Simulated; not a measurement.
# Ge2Ga4, BLYP: a self-consistent calculation at fixed positions

Program: an electronic-structure code (development build), plane waves with its own PAW datasets. The cell is a known structure type with other elements put in, at an estimated volume. It was generated, and needn't be a real material.

## Input

Lengths are in Å, energies in eV and positions fractional. Keys for the starting density, mixing and convergence are left out.

```yaml
crystal:
  lattice:
    - [5.116728, 0.0, 0.0]
    - [0.0, 5.116728, 0.0]
    - [0.0, 0.0, 3.323082]
  atoms:
    - { symbol: Ge, position: [0.0, 0.0, 0.0] }
    - { symbol: Ge, position: [0.5, 0.5, 0.5] }
    - { symbol: Ga, position: [0.30604, 0.30604, 0.0] }
    - { symbol: Ga, position: [0.19396, 0.80604, 0.5] }
    - { symbol: Ga, position: [0.69396, 0.69396, 0.0] }
    - { symbol: Ga, position: [0.80604, 0.19396, 0.5] }
kpoints:
  mp_grid: { grid: [4, 4, 5], shift: [0.5, 0.5, 0.5] }
magnetization:
  spin_polarized: false
scf:
  occupations: { method: gaussian, width: 0.0604 }
  lower_state_search: "off"
hamiltonian:
  pseudopotentials: { kind: paw }
  xc: blyp
basis:
  ecutwfc: 420
```

## Result

- Free energy: -23770.5225 eV per cell, -3961.7537 eV per atom (its zero depends on the PAW datasets)
- Energy extrapolated to zero smearing: -23770.5174 eV per cell
- Valence electrons: 80
- k-points at the start of the run: 9
- Spin: not polarised

Electrons near each atom are the smooth valence density's integral over a sphere (radii in Å: Ge 1.40, Ga 1.40). The spheres may overlap, only waves up to 11 Å⁻¹ are summed, and the values aren't ionic charges.

| Atom | Electrons |
|---|---|
| Ge 1 | 14.32 |
| Ge 2 | 14.32 |
| Ga 3 | 12.80 |
| Ga 4 | 12.80 |
| Ga 5 | 12.80 |
| Ga 6 | 12.80 |

Long-wave Fourier components of the smooth valence density, as its integral over the cell times exp(-iG·r), in electrons:

| h k l | d, Å | Re | Im |
|---|---|---|---|
| 1 1 0 | 3.618 | 26.3 | 0.00 |
| 1 -1 0 | 3.618 | 26.3 | 0.00 |
| 0 1 1 | 2.787 | 6.62 | 0.00 |
| 0 1 -1 | 2.787 | 6.62 | 0.00 |
| 1 0 1 | 2.787 | 6.62 | 0.00 |
| 1 0 -1 | 2.787 | 6.62 | 0.00 |
| 0 2 0 | 2.558 | -7.59 | 0.00 |
| 2 0 0 | 2.558 | -7.59 | 0.00 |
| 1 1 1 | 2.447 | -28.3 | 0.00 |
| 1 1 -1 | 2.447 | -28.3 | 0.00 |
| 1 -1 1 | 2.447 | 28.3 | 0.00 |
| 1 -1 -1 | 2.447 | 28.3 | 0.00 |
| 1 2 0 | 2.288 | 18.7 | 0.00 |
| 1 -2 0 | 2.288 | -18.7 | 0.00 |

This state isn't known to be the ground state.
